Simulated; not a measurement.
# ClI3Cd, PBE0: a self-consistent calculation at fixed positions

Program: an electronic-structure code (development build), plane waves with its own PAW datasets. The cell is a known structure type with other elements put in, then strained and with its atoms displaced. It was generated, and needn't be a real material.

## Input

Lengths are in Å, energies in eV and positions fractional. Keys for the starting density, mixing and convergence are left out.

```yaml
crystal:
  lattice:
    - [6.427426, 0.108468, -0.039051]
    - [0.108468, 6.325227, 0.088731]
    - [-0.039051, 0.088731, 6.243326]
  atoms:
    - { symbol: Cl, position: [0.493407, 0.523598, 0.527051] }
    - { symbol: I, position: [0.942232, 0.51534, 0.468295] }
    - { symbol: I, position: [0.471498, 0.991727, 0.555548] }
    - { symbol: I, position: [0.48531, 0.527637, 0.966384] }
    - { symbol: Cd, position: [0.959825, 0.043463, 0.000443] }
kpoints:
  mp_grid: { grid: [2, 2, 2], shift: [0, 0, 0] }
magnetization:
  spin_polarized: false
scf:
  occupations: { method: fermi_dirac }
hamiltonian:
  pseudopotentials: { kind: paw }
  xc: pbe0
basis:
  ecutwfc: 420
```

## Result

The hybrid ran on the mesh above. Its free energy and density were then corrected to a 3×3×3 mesh, by adding the change that a PBE run showed between the two meshes.

- Free energy: -31884.3618 eV per cell, -6376.8724 eV per atom (its zero depends on the PAW datasets)
- Valence electrons: 78
- k-points at the start of the run: 8
- Spin: not polarised

Electrons near each atom are the smooth valence density's integral over a sphere (radii in Å: Cl 1.28, I 1.40, Cd 1.40). The spheres may overlap, only waves up to 11 Å⁻¹ are summed, and the values aren't ionic charges.

| Atom | Electrons |
|---|---|
| Cl 1 | 5.99 |
| I 2 | 14.91 |
| I 3 | 14.92 |
| I 4 | 14.92 |
| Cd 5 | 18.37 |

Long-wave Fourier components of the smooth valence density, as its integral over the cell times exp(-iG·r), in electrons:

| h k l | d, Å | Re | Im |
|---|---|---|---|
| 1 0 0 | 6.424 | -4.24 | 5.48 |
| 0 1 0 | 6.321 | -3.24 | 0.81 |
| 0 0 1 | 6.241 | -1.99 | 6.18 |
| 1 1 0 | 4.585 | 8.85 | -8.47 |
| 1 0 -1 | 4.506 | 5.96 | 11.2 |
| 0 1 1 | 4.506 | 7.73 | -1.28 |
| 1 0 1 | 4.447 | 9.96 | -9.71 |
| 1 -1 0 | 4.430 | 6.75 | 5.02 |
| 0 1 -1 | 4.379 | 8.85 | -8.17 |
| 1 1 1 | 3.715 | 44.8 | 6.26 |
| 1 1 -1 | 3.675 | 43.4 | 3.27 |
| 1 -1 -1 | 3.663 | 42.3 | 15.1 |
| 1 -1 1 | 3.564 | 39.1 | 17.1 |
| 2 0 0 | 3.212 | 44.3 | 19.9 |

This state isn't known to be the ground state.
